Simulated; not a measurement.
# BaGaGeH, r2SCAN: a self-consistent calculation at fixed positions

Program: an electronic-structure code (development build), plane waves with its own PAW datasets. The cell is a known structure type with other elements put in, at an estimated volume. It was generated, and needn't be a real material.

## Input

Lengths are in Å, energies in eV and positions fractional. Keys for the starting density, mixing and convergence are left out.

```yaml
crystal:
  lattice:
    - [2.211234, 3.829968, 0.0]
    - [-2.211234, 3.829968, 0.0]
    - [0.0, 0.0, 5.309253]
  atoms:
    - { symbol: Ba, position: [0.0, 0.0, 0.0] }
    - { symbol: Ga, position: [0.66667, 0.66666, 0.5395] }
    - { symbol: Ge, position: [0.33333, 0.33334, 0.4551] }
    - { symbol: H, position: [0.66667, 0.66666, 0.8703] }
kpoints:
  mp_grid: { grid: [5, 5, 4], shift: [0.0, 0.0, 0.5] }
magnetization:
  spin_polarized: false
scf:
  occupations: { method: fermi_dirac }
  lower_state_search: "off"
hamiltonian:
  pseudopotentials: { kind: paw }
  xc: r2scan
basis:
  ecutwfc: 500
```

## Result

- Free energy: -14075.9556 eV per cell, -3518.9889 eV per atom (its zero depends on the PAW datasets)
- Energy extrapolated to zero smearing: -14075.9530 eV per cell
- Valence electrons: 38
- k-points at the start of the run: 14
- Spin: not polarised

Electrons near each atom are the smooth valence density's integral over a sphere (radii in Å: Ba 1.40, Ga 1.40, Ge 1.40, H 0.66). The spheres may overlap, only waves up to 11 Å⁻¹ are summed, and the values aren't ionic charges.

| Atom | Electrons |
|---|---|
| Ba 1 | 7.34 |
| Ga 2 | 12.08 |
| Ge 3 | 12.96 |
| H 4 | 0.68 |

Long-wave Fourier components of the smooth valence density, as its integral over the cell times exp(-iG·r), in electrons:

| h k l | d, Å | Re | Im |
|---|---|---|---|
| 0 0 1 | 5.309 | -15.4 | 0.02 |
| 0 1 0 | 3.830 | -6.17 | -0.02 |
| 1 0 0 | 3.830 | -6.17 | -0.02 |
| 1 1 0 | 3.830 | -6.17 | 0.02 |
| 0 1 1 | 3.106 | 7.73 | 0.90 |
| 0 1 -1 | 3.106 | 17.5 | 0.93 |
| 1 0 1 | 3.106 | 7.73 | 0.90 |
| 1 0 -1 | 3.106 | 17.5 | 0.93 |
| 1 1 1 | 3.106 | 17.5 | -0.93 |
| 1 1 -1 | 3.106 | 7.73 | -0.90 |
| 0 0 2 | 2.655 | 17.5 | 1.43 |
| 1 -1 0 | 2.211 | 17.4 | 0.00 |
| 1 2 0 | 2.211 | 17.4 | 0.00 |
| 2 1 0 | 2.211 | 17.4 | 0.00 |

This state isn't known to be the ground state.
